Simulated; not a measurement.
# Ho2Au2Ge2, PBE: a self-consistent calculation at fixed positions

Program: an electronic-structure code (development build), plane waves with its own PAW datasets. The cell is strained, with displaced atoms. It was generated, and needn't be a real material.

## Input

Lengths are in Å, energies in eV and positions fractional. Keys for the starting density, mixing and convergence are left out.

```yaml
crystal:
  lattice:
    - [4.422379, -0.007107, -0.048955]
    - [-2.217345, 3.713009, 0.022691]
    - [-0.080453, -0.00339, 7.302296]
  atoms:
    - { symbol: Ho, position: [0.041972, 0.053118, 0.938177], spin: 4.0 }
    - { symbol: Ho, position: [0.052703, 0.97364, 0.461811], spin: 4.0 }
    - { symbol: Au, position: [0.321452, 0.662327, 0.281525] }
    - { symbol: Au, position: [0.655211, 0.261969, 0.743993] }
    - { symbol: Ge, position: [0.31078, 0.633317, 0.69418] }
    - { symbol: Ge, position: [0.595536, 0.270797, 0.18091] }
kpoints:
  mp_grid: { grid: [5, 5, 3], shift: [0.5, 0.5, 0.0] }
magnetization:
  spin_polarized: true
scf:
  occupations: { method: fermi_dirac }
hamiltonian:
  pseudopotentials: { kind: paw }
  xc: pbe
basis:
  ecutwfc: 420
```

## Result

- Free energy: -57530.0663 eV per cell, -9588.3444 eV per atom (its zero depends on the PAW datasets)
- Energy extrapolated to zero smearing: -57529.9599 eV per cell
- Valence electrons: 108
- k-points at the start of the run: 38
- Spin: collinear
- Total spin moment of the cell: about 7.4 μB

Electrons near each atom are the smooth valence density's integral over a sphere (radii in Å: Ho 1.40, Au 1.40, Ge 1.40). The spheres may overlap, only waves up to 11 Å⁻¹ are summed, and the values aren't ionic charges. The spin moments are the program's own, from other spheres that don't overlap.

| Atom | Electrons | Spin moment, μB |
|---|---|---|
| Ho 1 | 19.03 | 3.59 |
| Ho 2 | 19.03 | 3.62 |
| Au 3 | 18.11 | 0.01 |
| Au 4 | 18.17 | 0.01 |
| Ge 5 | 13.34 | 0.00 |
| Ge 6 | 13.16 | 0.00 |

Long-wave Fourier components of the smooth valence density, as its integral over the cell times exp(-iG·r), in electrons:

| h k l | d, Å | Re | Im |
|---|---|---|---|
| 0 0 1 | 7.301 | -3.96 | 3.42 |
| 1 -1 0 | 3.804 | 0.93 | -3.20 |
| 1 0 0 | 3.793 | 2.73 | -14.2 |
| 0 1 0 | 3.709 | 12.8 | -7.23 |
| 0 0 2 | 3.651 | -16.8 | 6.86 |
| 1 -1 -1 | 3.399 | 2.90 | -0.44 |
| 1 0 -1 | 3.393 | 6.15 | 4.33 |
| 1 -1 1 | 3.348 | 1.79 | -2.04 |
| 1 0 1 | 3.339 | -8.59 | 13.1 |
| 0 1 -1 | 3.308 | -7.36 | -17.4 |
| 0 1 1 | 3.306 | 11.2 | -13.1 |
| 1 -1 -2 | 2.658 | 39.9 | -25.0 |
| 1 0 -2 | 2.656 | 29.3 | -23.0 |
| 1 -1 2 | 2.610 | 34.0 | 10.4 |

This state isn't known to be the ground state. An open f shell has many self-consistent states, and a run often ends in a higher one.
